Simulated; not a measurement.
# Sc3CoO4, r2SCAN: a self-consistent calculation at fixed positions

Program: an electronic-structure code (development build), plane waves with its own PAW datasets. The cell is a known structure type with other elements put in, at an estimated volume. It was generated, and needn't be a real material.

## Input

Lengths are in Å, energies in eV and positions fractional. Keys for the starting density, mixing and convergence are left out.

```yaml
crystal:
  lattice:
    - [0.0, 4.47891261, 0.0]
    - [3.46731356, 0.0, 0.0]
    - [1.73365678, 2.2394558, -6.14031224]
  atoms:
    - { symbol: Sc, position: [0.0, 0.5, 0.0] }
    - { symbol: Sc, position: [0.68806, 0.68806, 0.62388] }
    - { symbol: Sc, position: [0.31194, 0.31194, 0.37612] }
    - { symbol: Co, position: [0.5, 0.0, 0.0] }
    - { symbol: O, position: [0.04137, 0.87507, 0.24986] }
    - { symbol: O, position: [0.70877, 0.87507, 0.24986] }
    - { symbol: O, position: [0.95863, 0.12493, 0.75014] }
    - { symbol: O, position: [0.29123, 0.12493, 0.75014] }
kpoints:
  mp_grid: { grid: [4, 5, 3], shift: [0.0, 0.0, 0.0] }
magnetization:
  spin_polarized: false
scf:
  occupations: { method: gaussian, width: 0.0293 }
  lower_state_search: "off"
hamiltonian:
  pseudopotentials: { kind: paw }
  xc: r2scan
basis:
  ecutwfc: 500
```

## Result

- Free energy: -13824.6190 eV per cell, -1728.0774 eV per atom (its zero depends on the PAW datasets)
- Energy extrapolated to zero smearing: -13824.6178 eV per cell
- Valence electrons: 74
- k-points at the start of the run: 31
- Spin: not polarised

Electrons near each atom are the smooth valence density's integral over a sphere (radii in Å: Sc 1.40, Co 1.39, O 0.95). The spheres may overlap, only waves up to 11 Å⁻¹ are summed, and the values aren't ionic charges.

| Atom | Electrons |
|---|---|
| Sc 1 | 9.52 |
| Sc 2 | 9.57 |
| Sc 3 | 9.57 |
| Co 4 | 16.82 |
| O 5 | 5.76 |
| O 6 | 5.76 |
| O 7 | 5.76 |
| O 8 | 5.76 |

Long-wave Fourier components of the smooth valence density, as its integral over the cell times exp(-iG·r), in electrons:

| h k l | d, Å | Re | Im |
|---|---|---|---|
| 0 0 1 | 6.140 | 11.8 | 0.00 |
| 1 0 0 | 4.208 | -5.56 | 0.00 |
| 1 0 1 | 4.208 | -5.57 | 0.00 |
| 0 1 0 | 3.337 | 14.3 | 0.00 |
| 0 1 1 | 3.337 | 14.3 | 0.00 |
| 0 0 2 | 3.070 | 1.77 | 0.00 |
| 1 0 2 | 3.022 | -0.93 | 0.00 |
| 1 0 -1 | 3.022 | -0.93 | 0.00 |
| 1 1 1 | 2.742 | 1.96 | 0.00 |
| 1 -1 0 | 2.742 | 1.96 | 0.00 |
| 0 1 2 | 2.646 | 5.13 | 0.00 |
| 0 1 -1 | 2.646 | 5.14 | 0.00 |
| 1 1 2 | 2.503 | -24.2 | 0.00 |
| 1 -1 1 | 2.503 | -24.2 | 0.00 |

This state isn't known to be the ground state.
